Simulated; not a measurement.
# Te2Au2Rb2, r2SCAN: a self-consistent calculation at fixed positions

Program: an electronic-structure code (development build), plane waves with its own PAW datasets. The cell matches entry 1510283 of the Crystallography Open Database, at 1.030 times its volume per atom.

## Input

Lengths are in Å, energies in eV and positions fractional. Keys for the starting density, mixing and convergence are left out.

```yaml
crystal:
  lattice:
    - [5.995004, 0.0, 0.0]
    - [0.0, 5.128475, 0.0]
    - [0.0, 0.0, 7.276618]
  atoms:
    - { symbol: Te, position: [0.25, 0.0, 0.2965] }
    - { symbol: Te, position: [0.75, 0.0, 0.7035] }
    - { symbol: Au, position: [0.0, 0.0, 0.0] }
    - { symbol: Au, position: [0.5, 0.0, 0.0] }
    - { symbol: Rb, position: [0.25, 0.5, 0.7073] }
    - { symbol: Rb, position: [0.75, 0.5, 0.2927] }
kpoints:
  mp_grid: { grid: [3, 4, 3], shift: [0.0, 0.5, 0.5] }
magnetization:
  spin_polarized: false
scf:
  occupations: { method: fermi_dirac }
  lower_state_search: "off"
hamiltonian:
  pseudopotentials: { kind: paw }
  xc: r2scan
basis:
  ecutwfc: 500
```

## Result

- Free energy: -46877.3683 eV per cell, -7812.8947 eV per atom (its zero depends on the PAW datasets)
- Energy extrapolated to zero smearing: -46877.3682 eV per cell
- Valence electrons: 88
- k-points at the start of the run: 8
- Spin: not polarised

Electrons near each atom are the smooth valence density's integral over a sphere (radii in Å: Te 1.40, Au 1.40, Rb 1.40). The spheres may overlap, only waves up to 11 Å⁻¹ are summed, and the values aren't ionic charges.

| Atom | Electrons |
|---|---|
| Te 1 | 14.18 |
| Te 2 | 14.18 |
| Au 3 | 17.89 |
| Au 4 | 17.89 |
| Rb 5 | 7.45 |
| Rb 6 | 7.45 |

Long-wave Fourier components of the smooth valence density, as its integral over the cell times exp(-iG·r), in electrons:

| h k l | d, Å | Re | Im |
|---|---|---|---|
| 0 0 1 | 7.277 | 22.5 | 0.00 |
| 0 1 0 | 5.128 | 45.0 | 0.00 |
| 1 0 1 | 4.627 | -12.2 | 0.00 |
| 1 0 -1 | 4.627 | 12.2 | 0.00 |
| 0 1 1 | 4.192 | 25.6 | 0.00 |
| 0 1 -1 | 4.192 | 25.6 | 0.00 |
| 0 0 2 | 3.638 | -0.08 | 0.00 |
| 1 1 1 | 3.435 | -29.3 | 0.00 |
| 1 1 -1 | 3.435 | 29.3 | 0.00 |
| 1 -1 1 | 3.435 | -29.3 | 0.00 |
| 1 -1 -1 | 3.435 | 29.3 | 0.00 |
| 1 0 2 | 3.110 | 6.39 | 0.00 |
| 1 0 -2 | 3.110 | -6.39 | 0.00 |
| 2 0 0 | 2.998 | -3.65 | 0.00 |

This state isn't known to be the ground state.
